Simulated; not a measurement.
# Y12Bi12Zn6, a composed functional: a self-consistent calculation at fixed positions

Program: an electronic-structure code (development build), plane waves with its own PAW datasets. The cell is a slab in vacuum. It was generated, and needn't be a real material.

## Input

Lengths are in Å, energies in eV and positions fractional. Keys for the starting density, mixing and convergence are left out.

```yaml
crystal:
  lattice:
    - [8.278982, 0.0, 0.0]
    - [2.638666, 7.724172, 0.0]
    - [0.0, 0.0, 26.182179]
  atoms:
    - { symbol: "Y", position: [0.228418, 0.512499, 0.068601] }
    - { symbol: "Y", position: [0.664644, 0.030402, 0.232461] }
    - { symbol: "Y", position: [0.121792, 0.605734, 0.413635] }
    - { symbol: "Y", position: [0.300666, 0.988524, 0.141557] }
    - { symbol: "Y", position: [0.773232, 0.527648, 0.327399] }
    - { symbol: "Y", position: [0.271235, 0.042079, 0.511799] }
    - { symbol: "Y", position: [0.735324, 0.971248, 0.041631] }
    - { symbol: "Y", position: [0.246055, 0.536873, 0.217772] }
    - { symbol: "Y", position: [0.707812, 0.052026, 0.408122] }
    - { symbol: "Y", position: [0.667571, 0.561207, 0.13153] }
    - { symbol: "Y", position: [0.209558, 0.111597, 0.321429] }
    - { symbol: "Y", position: [0.640795, 0.650963, 0.529591] }
    - { symbol: Bi, position: [0.960011, 0.27111, 0.045286] }
    - { symbol: Bi, position: [0.467851, 0.764651, 0.241981] }
    - { symbol: Bi, position: [0.936403, 0.316928, 0.408553] }
    - { symbol: Bi, position: [0.539884, 0.286282, 0.133004] }
    - { symbol: Bi, position: [0.026489, 0.814191, 0.319936] }
    - { symbol: Bi, position: [0.43868, 0.30168, 0.505224] }
    - { symbol: Bi, position: [0.495926, 0.754046, 0.042448] }
    - { symbol: Bi, position: [0.965544, 0.234751, 0.208978] }
    - { symbol: Bi, position: [0.438501, 0.816689, 0.409143] }
    - { symbol: Bi, position: [0.957971, 0.801719, 0.145161] }
    - { symbol: Bi, position: [0.445589, 0.311061, 0.327526] }
    - { symbol: Bi, position: [0.934123, 0.80157, 0.530479] }
    - { symbol: Zn, position: [0.608522, 0.392037, 0.034485] }
    - { symbol: Zn, position: [0.101361, 0.899844, 0.240202] }
    - { symbol: Zn, position: [0.60325, 0.41797, 0.412254] }
    - { symbol: Zn, position: [0.870392, 0.140586, 0.137727] }
    - { symbol: Zn, position: [0.336389, 0.699355, 0.322487] }
    - { symbol: Zn, position: [0.77518, 0.208148, 0.517101] }
kpoints:
  mp_grid: { grid: [3, 3, 1], shift: [0.5, 0.0, 0.0] }
magnetization:
  spin_polarized: false
scf:
  occupations: { method: fermi_dirac, width: 0.0295 }
  lower_state_search: "off"
hamiltonian:
  pseudopotentials: { kind: paw }
  xc: { exchange: r2scan, correlation: pbe }
basis:
  ecutwfc: 500
```

## Result

- Free energy: -215173.6201 eV per cell, -7172.4540 eV per atom (its zero depends on the PAW datasets)
- Energy extrapolated to zero smearing: -215173.5893 eV per cell
- Valence electrons: 384
- k-points at the start of the run: 5
- Spin: not polarised

Electrons near each atom are the smooth valence density's integral over a sphere (radii in Å: Y 1.40, Bi 1.40, Zn 1.40). The spheres may overlap, only waves up to 11 Å⁻¹ are summed, and the values aren't ionic charges.

| Atom | Electrons |
|---|---|
| Y 1 | 8.67 |
| Y 2 | 8.69 |
| Y 3 | 8.69 |
| Y 4 | 8.66 |
| Y 5 | 8.75 |
| Y 6 | 8.68 |
| Y 7 | 8.67 |
| Y 8 | 8.75 |
| Y 9 | 8.68 |
| Y 10 | 8.86 |
| Y 11 | 8.78 |
| Y 12 | 8.64 |
| Bi 13 | 12.87 |
| Bi 14 | 13.08 |
| Bi 15 | 13.07 |
| Bi 16 | 13.13 |
| Bi 17 | 13.21 |
| Bi 18 | 12.96 |
| Bi 19 | 13.02 |
| Bi 20 | 13.11 |
| Bi 21 | 12.94 |
| Bi 22 | 12.98 |
| Bi 23 | 12.98 |
| Bi 24 | 12.84 |
| Zn 25 | 11.21 |
| Zn 26 | 11.62 |
| Zn 27 | 11.27 |
| Zn 28 | 11.76 |
| Zn 29 | 11.58 |
| Zn 30 | 11.01 |

Long-wave Fourier components of the smooth valence density, as its integral over the cell times exp(-iG·r), in electrons:

| h k l | d, Å | Re | Im |
|---|---|---|---|
| 0 0 1 | 26.182 | -34.4 | -212 |
| 0 0 2 | 13.091 | 31.6 | -19.7 |
| 0 0 3 | 8.727 | -24.7 | -49.3 |
| 1 0 0 | 7.835 | -16.3 | 19.3 |
| 0 1 0 | 7.724 | 3.30 | -4.76 |
| 1 0 1 | 7.506 | -4.54 | 10.1 |
| 1 0 -1 | 7.506 | 12.2 | 7.48 |
| 0 1 1 | 7.409 | 4.57 | -10.4 |
| 0 1 -1 | 7.409 | -6.02 | 1.54 |
| 1 0 2 | 6.723 | 2.18 | 28.7 |
| 1 0 -2 | 6.723 | -44.5 | 48.8 |
| 1 1 0 | 6.686 | 65.8 | -4.97 |
| 0 1 2 | 6.652 | -25.8 | -40.6 |
| 0 1 -2 | 6.652 | -9.16 | -10.3 |

This state isn't known to be the ground state.
